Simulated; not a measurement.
# Cr2Se2, PBE +U: a self-consistent calculation at fixed positions

Program: an electronic-structure code (development build), plane waves with its own PAW datasets. The cell is a known structure type with other elements put in, at an estimated volume. It was generated, and needn't be a real material.

## Input

Lengths are in Å, energies in eV and positions fractional. Keys for the starting density, mixing and convergence are left out.

```yaml
crystal:
  lattice:
    - [5.33797536, 2.66898768, 2.66898768]
    - [2.66898768, 5.33797536, 2.66898768]
    - [2.66898768, 2.66898768, 5.33797536]
  atoms:
    - { symbol: Cr, position: [0.0, 0.0, 0.0], spin: 4.0 }
    - { symbol: Cr, position: [0.5, 0.5, 0.5], spin: -4.0 }
    - { symbol: Se, position: [0.25, 0.25, 0.25] }
    - { symbol: Se, position: [0.75, 0.75, 0.75] }
kpoints:
  mp_grid: { grid: [6, 6, 6], shift: [0.5, 0.5, 0.5] }
magnetization:
  spin_polarized: true
scf:
  occupations: { method: fermi_dirac, width: 0.0383 }
hamiltonian:
  pseudopotentials: { kind: paw }
  xc: pbe
  hubbard:
    projectors: all-electron-ortho-atomic
    sites: [{ species: Cr, l: d, u_eff: 4.56 }]
basis:
  ecutwfc: 420
```

## Result

- Free energy: -17691.3641 eV per cell, -4422.8410 eV per atom (its zero depends on the PAW datasets)
- Energy extrapolated to zero smearing: -17691.3627 eV per cell
- Valence electrons: 60
- k-points at the start of the run: 108 (the crystal's symmetry wasn't imposed)
- Spin: collinear
- Total spin moment of the cell: about -8.0 μB

Electrons near each atom are the smooth valence density's integral over a sphere (radii in Å: Cr 1.40, Se 1.40). The spheres may overlap, only waves up to 11 Å⁻¹ are summed, and the values aren't ionic charges. The spin moments are the program's own, from other spheres that don't overlap.

| Atom | Electrons | Spin moment, μB |
|---|---|---|
| Cr 1 | 13.06 | -3.86 |
| Cr 2 | 13.06 | -3.86 |
| Se 3 | 15.19 | 0.27 |
| Se 4 | 15.19 | 0.27 |

Long-wave Fourier components of the smooth valence density, as the integral over the cell of the density times exp(-iG·r), in electrons:

| h k l | d, Å | Re | Im |
|---|---|---|---|
| 0 1 1 | 3.082 | -3.06 | 0.00 |
| 1 0 1 | 3.082 | -3.06 | 0.00 |
| 1 1 0 | 3.082 | -3.06 | 0.00 |
| 2 2 2 | 3.082 | -3.06 | 0.00 |
| 1 1 2 | 2.669 | 37.4 | 0.00 |
| 1 2 1 | 2.669 | 37.4 | 0.00 |
| 2 1 1 | 2.669 | 37.4 | 0.00 |
| 0 1 -1 | 1.887 | 27.3 | 0.00 |
| 1 0 -1 | 1.887 | 27.3 | 0.00 |
| 1 -1 0 | 1.887 | 27.3 | 0.00 |
| 2 3 3 | 1.887 | 27.3 | 0.00 |
| 3 2 3 | 1.887 | 27.3 | 0.00 |
| 3 3 2 | 1.887 | 27.3 | 0.00 |
| 1 2 3 | 1.609 | -1.96 | 0.00 |

This state isn't known to be the ground state.
